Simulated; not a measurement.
# Ga6Ti3Nb, a composed functional: a self-consistent calculation at fixed positions

Program: an electronic-structure code (development build), plane waves with its own PAW datasets. The cell is a crystal's, with a point defect. It was generated, and needn't be a real material.

## Input

Lengths are in Å, energies in eV and positions fractional. Keys for the starting density, mixing and convergence are left out.

```yaml
crystal:
  lattice:
    - [6.209528, 0.023742, -0.015998]
    - [0.023742, 6.041615, -0.034173]
    - [-0.010209, -0.021807, 3.967215]
  atoms:
    - { symbol: Ga, position: [0.995731, 0.002132, 0.991871] }
    - { symbol: Ga, position: [0.485505, 0.502882, 0.507475] }
    - { symbol: Ga, position: [0.17175, 0.387491, 0.002328] }
    - { symbol: Ga, position: [0.610446, 0.195059, 0.008686] }
    - { symbol: Ga, position: [0.810285, 0.597796, 0.011668] }
    - { symbol: Ga, position: [0.39262, 0.815116, 0.000396] }
    - { symbol: Ti, position: [0.307167, 0.126775, 0.519489] }
    - { symbol: Ti, position: [0.877679, 0.331235, 0.51644] }
    - { symbol: Ti, position: [0.695172, 0.865776, 0.502802] }
    - { symbol: Nb, position: [0.11851, 0.686035, 0.490385] }
kpoints:
  mp_grid: { grid: [3, 3, 5], shift: [0.5, 0.5, 0.5] }
magnetization:
  spin_polarized: false
scf:
  occupations: { method: fermi_dirac }
  lower_state_search: "off"
hamiltonian:
  pseudopotentials: { kind: paw }
  xc: { exchange: { rpbe: 0.13, slater: 0.87 }, correlation: pbe }
basis:
  ecutwfc: 420
```

## Result

- Free energy: -33862.3196 eV per cell, -3386.2320 eV per atom (its zero depends on the PAW datasets)
- Energy extrapolated to zero smearing: -33862.2510 eV per cell
- Valence electrons: 127
- k-points at the start of the run: 23
- Spin: not polarised

Electrons near each atom are the smooth valence density's integral over a sphere (radii in Å: Ga 1.40, Ti 1.40, Nb 1.40). The spheres may overlap, only waves up to 11 Å⁻¹ are summed, and the values aren't ionic charges.

| Atom | Electrons |
|---|---|
| Ga 1 | 12.33 |
| Ga 2 | 12.38 |
| Ga 3 | 12.48 |
| Ga 4 | 12.31 |
| Ga 5 | 12.48 |
| Ga 6 | 12.36 |
| Ti 7 | 11.04 |
| Ti 8 | 11.18 |
| Ti 9 | 11.03 |
| Nb 10 | 11.56 |

Long-wave Fourier components of the smooth valence density, as its integral over the cell times exp(-iG·r), in electrons:

| h k l | d, Å | Re | Im |
|---|---|---|---|
| 1 0 0 | 6.209 | 0.14 | -0.11 |
| 0 1 0 | 6.041 | -4.99 | 0.20 |
| 1 1 0 | 4.347 | -2.72 | -1.73 |
| 1 -1 0 | 4.313 | -1.62 | -0.23 |
| 0 0 1 | 3.967 | 6.17 | 1.14 |
| 1 0 -1 | 3.351 | 5.78 | 1.29 |
| 1 0 1 | 3.335 | 7.34 | 1.27 |
| 0 1 -1 | 3.333 | 5.65 | -2.74 |
| 0 1 1 | 3.299 | 8.79 | -0.53 |
| 2 0 0 | 3.105 | -0.39 | 1.42 |
| 0 2 0 | 3.021 | -0.10 | 1.98 |
| 1 1 -1 | 2.947 | -2.79 | -2.06 |
| 1 -1 1 | 2.926 | -5.68 | 1.17 |
| 1 -1 -1 | 2.913 | -4.68 | -1.29 |

This state isn't known to be the ground state.
